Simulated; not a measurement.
# Au2Cs2, PBE0: a self-consistent calculation at fixed positions

Program: an electronic-structure code (development build), plane waves with its own PAW datasets. The cell is strained, with displaced atoms. It was generated, and needn't be a real material.

## Input

Lengths are in Å, energies in eV and positions fractional. Keys for the starting density, mixing and convergence are left out.

```yaml
crystal:
  lattice:
    - [8.431264, 0.017024, 0.069152]
    - [0.008512, 4.246744, -0.000819]
    - [0.034576, -0.000819, 4.171163]
  atoms:
    - { symbol: Au, position: [0.966464, 0.054337, 0.960753] }
    - { symbol: Au, position: [0.503695, 0.930708, 0.960945] }
    - { symbol: Cs, position: [0.257996, 0.538386, 0.47602] }
    - { symbol: Cs, position: [0.730673, 0.538809, 0.538799] }
kpoints:
  mp_grid: { grid: [1, 3, 3], shift: [0, 0, 0] }
magnetization:
  spin_polarized: false
scf:
  occupations: { method: fermi_dirac }
hamiltonian:
  pseudopotentials: { kind: paw }
  xc: pbe0
basis:
  ecutwfc: 420
```

## Result

The hybrid ran on the mesh above. Its free energy and density were then corrected to a 2×4×4 mesh, by adding the change that a PBE run showed between the two meshes.

- Free energy: -37648.8532 eV per cell, -9412.2133 eV per atom (its zero depends on the PAW datasets)
- Valence electrons: 56
- k-points at the start of the run: 5
- Spin: not polarised

Electrons near each atom are the smooth valence density's integral over a sphere (radii in Å: Au 1.40, Cs 1.40). The spheres may overlap, only waves up to 11 Å⁻¹ are summed, and the values aren't ionic charges.

| Atom | Electrons |
|---|---|
| Au 1 | 17.80 |
| Au 2 | 17.85 |
| Cs 3 | 6.69 |
| Cs 4 | 6.71 |

Long-wave Fourier components of the smooth valence density, as its integral over the cell times exp(-iG·r), in electrons:

| h k l | d, Å | Re | Im |
|---|---|---|---|
| 1 0 0 | 8.430 | -1.67 | 4.13 |
| 0 1 0 | 4.247 | 17.9 | 3.69 |
| 2 0 0 | 4.215 | 18.8 | 4.72 |
| 0 0 1 | 4.171 | 19.2 | 7.65 |
| 1 1 0 | 3.799 | 1.79 | -7.65 |
| 1 -1 0 | 3.787 | 0.10 | 13.8 |
| 1 0 1 | 3.763 | -2.04 | 3.08 |
| 1 0 -1 | 3.714 | 2.85 | 3.35 |
| 2 1 0 | 2.998 | 28.4 | 4.45 |
| 2 0 1 | 2.990 | 26.7 | 9.80 |
| 2 -1 0 | 2.986 | 24.5 | 4.46 |
| 0 1 -1 | 2.976 | 26.9 | -5.40 |
| 0 1 1 | 2.975 | 26.3 | 4.66 |
| 2 0 -1 | 2.941 | 27.8 | -0.70 |

This state isn't known to be the ground state.
